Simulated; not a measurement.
# Rb4Mn2Na2O8, PBE: a self-consistent calculation at fixed positions

Program: an electronic-structure code (development build), plane waves with its own PAW datasets. The cell is strained, with displaced atoms. It was generated, and needn't be a real material.

## Input

Lengths are in Å, energies in eV and positions fractional. Keys for the starting density, mixing and convergence are left out.

```yaml
crystal:
  lattice:
    - [5.918406, -0.002844, -0.006542]
    - [-0.00288, 5.999931, 0.008418]
    - [-0.317321, 0.011328, 7.960024]
  atoms:
    - { symbol: Rb, position: [0.299582, 0.247242, 0.505641] }
    - { symbol: Rb, position: [0.707251, 0.749455, 0.498978] }
    - { symbol: Rb, position: [0.844141, 0.250063, 0.820974] }
    - { symbol: Rb, position: [0.152306, 0.759954, 0.183003] }
    - { symbol: Mn, position: [0.78732, 0.253109, 0.259699] }
    - { symbol: Mn, position: [0.210964, 0.75302, 0.739499] }
    - { symbol: Na, position: [0.360967, 0.25079, 0.026322] }
    - { symbol: Na, position: [0.625842, 0.757264, 0.97979] }
    - { symbol: O, position: [0.804881, 0.243677, 0.468063] }
    - { symbol: O, position: [0.199319, 0.745635, 0.537716] }
    - { symbol: O, position: [0.061169, 0.257645, 0.179684] }
    - { symbol: O, position: [0.946665, 0.745414, 0.817464] }
    - { symbol: O, position: [0.648075, 0.009441, 0.175615] }
    - { symbol: O, position: [0.350173, 0.522594, 0.820097] }
    - { symbol: O, position: [0.365589, 0.975473, 0.816348] }
    - { symbol: O, position: [0.640028, 0.481708, 0.183579] }
kpoints:
  mp_grid: { grid: [3, 3, 3], shift: [0.5, 0.5, 0.0] }
magnetization:
  spin_polarized: false
scf:
  occupations: { method: fermi_dirac }
  lower_state_search: "off"
hamiltonian:
  pseudopotentials: { kind: paw }
  xc: pbe
basis:
  ecutwfc: 420
```

## Result

- Free energy: -28385.7995 eV per cell, -1774.1125 eV per atom (its zero depends on the PAW datasets)
- Energy extrapolated to zero smearing: -28385.5464 eV per cell
- Valence electrons: 132
- k-points at the start of the run: 14
- Spin: not polarised

Electrons near each atom are the smooth valence density's integral over a sphere (radii in Å: Rb 1.40, Mn 1.40, Na 1.40, O 0.95). The spheres may overlap, only waves up to 11 Å⁻¹ are summed, and the values aren't ionic charges.

| Atom | Electrons |
|---|---|
| Rb 1 | 7.48 |
| Rb 2 | 7.48 |
| Rb 3 | 7.47 |
| Rb 4 | 7.47 |
| Mn 5 | 16.80 |
| Mn 6 | 17.45 |
| Na 7 | 8.45 |
| Na 8 | 8.49 |
| O 9 | 5.68 |
| O 10 | 5.74 |
| O 11 | 5.63 |
| O 12 | 5.66 |
| O 13 | 5.61 |
| O 14 | 5.64 |
| O 15 | 5.65 |
| O 16 | 5.64 |

Long-wave Fourier components of the smooth valence density, as its integral over the cell times exp(-iG·r), in electrons:

| h k l | d, Å | Re | Im |
|---|---|---|---|
| 0 0 1 | 7.960 | 9.27 | 0.10 |
| 0 1 0 | 6.000 | 0.52 | 0.64 |
| 1 0 0 | 5.913 | -0.42 | -0.43 |
| 1 0 -1 | 4.843 | -36.7 | -0.34 |
| 0 1 1 | 4.798 | -29.9 | 0.36 |
| 0 1 -1 | 4.785 | 30.5 | -0.25 |
| 1 0 1 | 4.656 | 18.7 | -0.19 |
| 1 -1 0 | 4.213 | -19.3 | 0.80 |
| 1 1 0 | 4.210 | 18.1 | -0.12 |
| 0 0 2 | 3.980 | -16.0 | -1.47 |
| 1 -1 -1 | 3.773 | 1.40 | 2.84 |
| 1 1 -1 | 3.764 | -1.70 | -0.59 |
| 1 1 1 | 3.680 | -15.7 | -0.05 |
| 1 -1 1 | 3.677 | 14.3 | -0.30 |

This state isn't known to be the ground state.
